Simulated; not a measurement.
# O2H2Ca, a composed functional: a self-consistent calculation at fixed positions

Program: an electronic-structure code (development build), plane waves with its own PAW datasets. The cell is a slab in vacuum. It was generated, and needn't be a real material.

## Input

Lengths are in Å, energies in eV and positions fractional. Keys for the starting density, mixing and convergence are left out.

```yaml
crystal:
  lattice:
    - [3.600946, 0.0, 0.0]
    - [1.743574, -3.104073, 0.0]
    - [0.0, 0.0, 20.77109613]
  atoms:
    - { symbol: O, position: [0.601848, 0.749302, 0.53543019] }
    - { symbol: O, position: [0.314978, 0.306311, 0.40922251] }
    - { symbol: H, position: [0.615544, 0.698957, 0.48864371] }
    - { symbol: H, position: [0.361542, 0.354186, 0.44694928] }
    - { symbol: Ca, position: [0.976382, 0.036318, 0.5907775] }
kpoints:
  mp_grid: { grid: [6, 6, 1], shift: [0.5, 0.0, 0.0] }
magnetization:
  spin_polarized: false
scf:
  occupations: { method: fermi_dirac }
  lower_state_search: "off"
hamiltonian:
  pseudopotentials: { kind: paw }
  xc: { exchange: r2scan, correlation: pbe }
efield:
  axis: 3
  dipole_correction: true
basis:
  ecutwfc: 500
```

## Result

- Free energy: -2988.5642 eV per cell, -597.7128 eV per atom (its zero depends on the PAW datasets)
- Energy extrapolated to zero smearing: -2988.4885 eV per cell
- Valence electrons: 24
- k-points at the start of the run: 18
- Spin: not polarised

Electrons near each atom are the smooth valence density's integral over a sphere (radii in Å: O 0.95, H 0.66, Ca 1.40). The spheres may overlap, only waves up to 11 Å⁻¹ are summed, and the values aren't ionic charges.

| Atom | Electrons |
|---|---|
| O 1 | 5.87 |
| O 2 | 5.70 |
| H 3 | 0.98 |
| H 4 | 1.49 |
| Ca 5 | 8.42 |

Long-wave Fourier components of the smooth valence density, as its integral over the cell times exp(-iG·r), in electrons:

| h k l | d, Å | Re | Im |
|---|---|---|---|
| 0 0 1 | 20.771 | -21.0 | 2.89 |
| 0 0 2 | 10.386 | 13.2 | -4.77 |
| 0 0 3 | 6.924 | -3.69 | 5.36 |
| 0 0 4 | 5.193 | -4.29 | -5.11 |
| 0 0 5 | 4.154 | 8.78 | 4.51 |
| 0 0 6 | 3.462 | -9.28 | -3.84 |
| 1 0 0 | 3.140 | -0.60 | -0.61 |
| 1 0 1 | 3.104 | -2.34 | 3.45 |
| 1 0 -1 | 3.104 | 4.54 | -3.17 |
| 0 1 0 | 3.104 | 3.51 | -0.82 |
| 1 1 0 | 3.090 | -0.69 | -1.03 |
| 0 1 1 | 3.070 | -5.62 | 3.96 |
| 0 1 -1 | 3.070 | -0.15 | -3.87 |
| 1 1 1 | 3.056 | 3.88 | 5.60 |

This state isn't known to be the ground state.
